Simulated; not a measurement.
# Si4Rh8Ce4, PBE: a self-consistent calculation at fixed positions

Program: an electronic-structure code (development build), plane waves with its own PAW datasets. The cell is strained, with displaced atoms. It was generated, and needn't be a real material.

## Input

Lengths are in Å, energies in eV and positions fractional. Keys for the starting density, mixing and convergence are left out.

```yaml
crystal:
  lattice:
    - [7.798088, -0.036399, 0.104951]
    - [1.989444, -8.67554, 0.019542]
    - [-0.052816, -0.003072, -3.979421]
  atoms:
    - { symbol: Si, position: [0.154511, 0.358023, 0.733465] }
    - { symbol: Si, position: [0.66477, 0.368002, 0.758522] }
    - { symbol: Si, position: [0.319766, 0.646008, 0.226799] }
    - { symbol: Si, position: [0.836835, 0.63021, 0.2526] }
    - { symbol: Rh, position: [0.375809, 0.499748, 0.741681] }
    - { symbol: Rh, position: [0.87343, 0.513324, 0.759213] }
    - { symbol: Rh, position: [0.123521, 0.503256, 0.234972] }
    - { symbol: Rh, position: [0.623342, 0.477899, 0.232969] }
    - { symbol: Ce, position: [0.039056, 0.80747, 0.740831] }
    - { symbol: Ce, position: [0.543751, 0.790281, 0.768233] }
    - { symbol: Ce, position: [0.461318, 0.200214, 0.24413] }
    - { symbol: Ce, position: [0.958591, 0.189484, 0.27849] }
    - { symbol: Rh, position: [0.222269, 0.092905, 0.751398] }
    - { symbol: Rh, position: [0.715149, 0.106092, 0.750536] }
    - { symbol: Rh, position: [0.277521, 0.909936, 0.248892] }
    - { symbol: Rh, position: [0.779691, 0.905323, 0.245412] }
kpoints:
  mp_grid: { grid: [3, 2, 5], shift: [0.0, 0.5, 0.0] }
magnetization:
  spin_polarized: false
scf:
  occupations: { method: fermi_dirac }
  lower_state_search: "off"
hamiltonian:
  pseudopotentials: { kind: paw }
  xc: pbe
basis:
  ecutwfc: 420
```

## Result

- Free energy: -80082.5179 eV per cell, -5005.1574 eV per atom (its zero depends on the PAW datasets)
- Energy extrapolated to zero smearing: -80082.1906 eV per cell
- Valence electrons: 200
- k-points at the start of the run: 15
- Spin: not polarised

Electrons near each atom are the smooth valence density's integral over a sphere (radii in Å: Si 1.40, Rh 1.40, Ce 1.40). The spheres may overlap, only waves up to 11 Å⁻¹ are summed, and the values aren't ionic charges.

| Atom | Electrons |
|---|---|
| Si 1 | 4.22 |
| Si 2 | 4.71 |
| Si 3 | 4.29 |
| Si 4 | 4.44 |
| Rh 5 | 16.77 |
| Rh 6 | 16.92 |
| Rh 7 | 16.86 |
| Rh 8 | 16.87 |
| Ce 9 | 9.45 |
| Ce 10 | 9.41 |
| Ce 11 | 9.45 |
| Ce 12 | 9.46 |
| Rh 13 | 16.60 |
| Rh 14 | 16.58 |
| Rh 15 | 16.59 |
| Rh 16 | 16.50 |

Long-wave Fourier components of the smooth valence density, as its integral over the cell times exp(-iG·r), in electrons:

| h k l | d, Å | Re | Im |
|---|---|---|---|
| 0 1 0 | 8.666 | -6.55 | -1.47 |
| 1 0 0 | 7.591 | -0.13 | 0.39 |
| 1 1 0 | 6.490 | 2.46 | 2.02 |
| 1 -1 0 | 5.157 | -0.36 | -4.48 |
| 0 2 0 | 4.333 | 47.6 | -0.77 |
| 1 2 0 | 4.198 | 0.94 | -6.18 |
| 0 0 1 | 3.978 | 2.91 | 0.17 |
| 2 1 0 | 3.811 | -35.9 | 0.16 |
| 2 0 0 | 3.795 | -28.0 | -1.27 |
| 0 1 1 | 3.618 | 5.49 | 0.21 |
| 0 1 -1 | 3.613 | -10.4 | 2.73 |
| 1 0 -1 | 3.563 | -1.30 | 1.92 |
| 1 0 1 | 3.486 | -1.81 | 0.45 |
| 1 -2 0 | 3.441 | 2.01 | 0.33 |

This state isn't known to be the ground state.
